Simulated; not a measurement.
# Ba4Cd4Ge5P, a composed functional: a self-consistent calculation at fixed positions

Program: an electronic-structure code (development build), plane waves with its own PAW datasets. The cell is a crystal's, with a point defect. It was generated, and needn't be a real material.

## Input

Lengths are in Å, energies in eV and positions fractional. Keys for the starting density, mixing and convergence are left out.

```yaml
crystal:
  lattice:
    - [0.114103, 4.448764, -0.020144]
    - [8.584956, -2.008736, 0.071813]
    - [-1.021669, 2.24453, -9.960057]
  atoms:
    - { symbol: Ba, position: [0.250926, 0.861842, 0.329556] }
    - { symbol: Ba, position: [0.701119, 0.126128, 0.676639] }
    - { symbol: Ba, position: [0.386624, 0.734467, 0.94127] }
    - { symbol: Ba, position: [0.613874, 0.271724, 0.051591] }
    - { symbol: Cd, position: [0.023592, 0.752696, 0.684003] }
    - { symbol: Cd, position: [0.947469, 0.226619, 0.308139] }
    - { symbol: Cd, position: [0.422216, 0.477596, 0.65336] }
    - { symbol: Cd, position: [0.603965, 0.535252, 0.340279] }
    - { symbol: Ge, position: [0.043392, 0.014619, 0.880731] }
    - { symbol: Ge, position: [0.921767, 0.971506, 0.118342] }
    - { symbol: Ge, position: [0.17825, 0.518408, 0.189098] }
    - { symbol: Ge, position: [0.839081, 0.50404, 0.808186] }
    - { symbol: Ge, position: [0.3782, 0.226175, 0.467008] }
    - { symbol: P, position: [0.62933, 0.767929, 0.539642] }
kpoints:
  mp_grid: { grid: [4, 2, 2], shift: [0.5, 0.0, 0.5] }
magnetization:
  spin_polarized: false
scf:
  occupations: { method: methfessel_paxton, width: 0.0897 }
  lower_state_search: "off"
hamiltonian:
  pseudopotentials: { kind: paw }
  xc: { exchange: { b88: 0.62, pbe: 0.38 }, correlation: lda }
basis:
  ecutwfc: 420
```

## Result

- Free energy: -79858.2959 eV per cell, -5704.1640 eV per atom (its zero depends on the PAW datasets)
- Energy extrapolated to zero smearing: -79858.2965 eV per cell
- Valence electrons: 195
- k-points at the start of the run: 8
- Spin: not polarised

Electrons near each atom are the smooth valence density's integral over a sphere (radii in Å: Ba 1.40, Cd 1.40, Ge 1.40, P 1.39). The spheres may overlap, only waves up to 11 Å⁻¹ are summed, and the values aren't ionic charges.

| Atom | Electrons |
|---|---|
| Ba 1 | 7.47 |
| Ba 2 | 7.46 |
| Ba 3 | 7.48 |
| Ba 4 | 7.45 |
| Cd 5 | 18.88 |
| Cd 6 | 18.84 |
| Cd 7 | 18.86 |
| Cd 8 | 18.84 |
| Ge 9 | 13.02 |
| Ge 10 | 12.99 |
| Ge 11 | 12.97 |
| Ge 12 | 13.03 |
| Ge 13 | 12.94 |
| P 14 | 4.51 |

Long-wave Fourier components of the smooth valence density, as its integral over the cell times exp(-iG·r), in electrons:

| h k l | d, Å | Re | Im |
|---|---|---|---|
| 0 0 1 | 9.942 | -15.3 | -1.75 |
| 0 1 0 | 8.576 | -22.3 | -3.50 |
| 0 1 -1 | 6.899 | 42.8 | 9.68 |
| 0 1 1 | 6.153 | -4.05 | 6.10 |
| 0 0 2 | 4.971 | -36.4 | 1.92 |
| 0 1 -2 | 4.533 | 12.8 | -11.8 |
| 0 2 0 | 4.288 | 17.4 | -10.2 |
| 1 0 0 | 4.274 | 15.9 | 0.90 |
| 1 0 1 | 4.238 | 25.1 | 6.08 |
| 1 -1 1 | 4.188 | 17.5 | 9.38 |
| 1 -1 0 | 4.124 | 28.0 | -8.12 |
| 0 2 -1 | 4.114 | 26.3 | 2.80 |
| 0 1 2 | 4.101 | 38.6 | -5.58 |
| 0 2 1 | 3.782 | 20.2 | 8.24 |

This state isn't known to be the ground state.
